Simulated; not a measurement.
# WSb, a composed functional: a self-consistent calculation at fixed positions

Program: an electronic-structure code (development build), plane waves with its own PAW datasets. The cell is a known structure type with other elements put in, at an estimated volume. It was generated, and needn't be a real material.

## Input

Lengths are in Å, energies in eV and positions fractional. Keys for the starting density, mixing and convergence are left out.

```yaml
crystal:
  lattice:
    - [3.6454739, 0.0, 0.0]
    - [-1.82273746, 3.15707777, 0.0]
    - [0.0, 0.0, 3.55560999]
  atoms:
    - { symbol: W, position: [0.0, 0.0, 0.0] }
    - { symbol: Sb, position: [0.66667, 0.33333, 0.5] }
kpoints:
  mp_grid: { grid: [6, 6, 5], shift: [0.0, 0.0, 0.0] }
magnetization:
  spin_polarized: false
scf:
  occupations: { method: methfessel_paxton, width: 0.0201 }
  lower_state_search: "off"
hamiltonian:
  pseudopotentials: { kind: paw }
  xc:
    exchange: { pbe: { weight: 1.0, kappa: 1.05, mu: 0.1466 } }
    correlation: pbesol
basis:
  ecutwfc: 420
```

## Result

- Free energy: -16724.4904 eV per cell, -8362.2452 eV per atom (its zero depends on the PAW datasets)
- Energy extrapolated to zero smearing: -16724.4903 eV per cell
- Valence electrons: 29
- k-points at the start of the run: 21
- Spin: not polarised

Electrons near each atom are the smooth valence density's integral over a sphere (radii in Å: W 1.40, Sb 1.40). The spheres may overlap, only waves up to 11 Å⁻¹ are summed, and the values aren't ionic charges.

| Atom | Electrons |
|---|---|
| W 1 | 12.39 |
| Sb 2 | 13.45 |

Long-wave Fourier components of the smooth valence density, as its integral over the cell times exp(-iG·r), in electrons:

| h k l | d, Å | Re | Im |
|---|---|---|---|
| 0 0 1 | 3.556 | -1.35 | 0.00 |
| 1 -1 0 | 3.157 | 3.10 | -7.98 |
| 0 1 0 | 3.157 | 3.10 | -7.98 |
| 1 0 0 | 3.157 | 3.10 | 7.98 |
| 1 0 1 | 2.361 | 8.77 | -6.14 |
| 1 0 -1 | 2.361 | 8.77 | -6.14 |
| 1 -1 1 | 2.361 | 8.77 | 6.14 |
| 1 -1 -1 | 2.361 | 8.77 | 6.14 |
| 0 1 1 | 2.361 | 8.77 | 6.14 |
| 0 1 -1 | 2.361 | 8.77 | 6.14 |
| 1 -2 0 | 1.823 | 8.40 | 0.00 |
| 2 -1 0 | 1.823 | 8.40 | 0.00 |
| 1 1 0 | 1.823 | 8.40 | 0.00 |
| 0 0 2 | 1.778 | 7.92 | 0.00 |

This state isn't known to be the ground state.
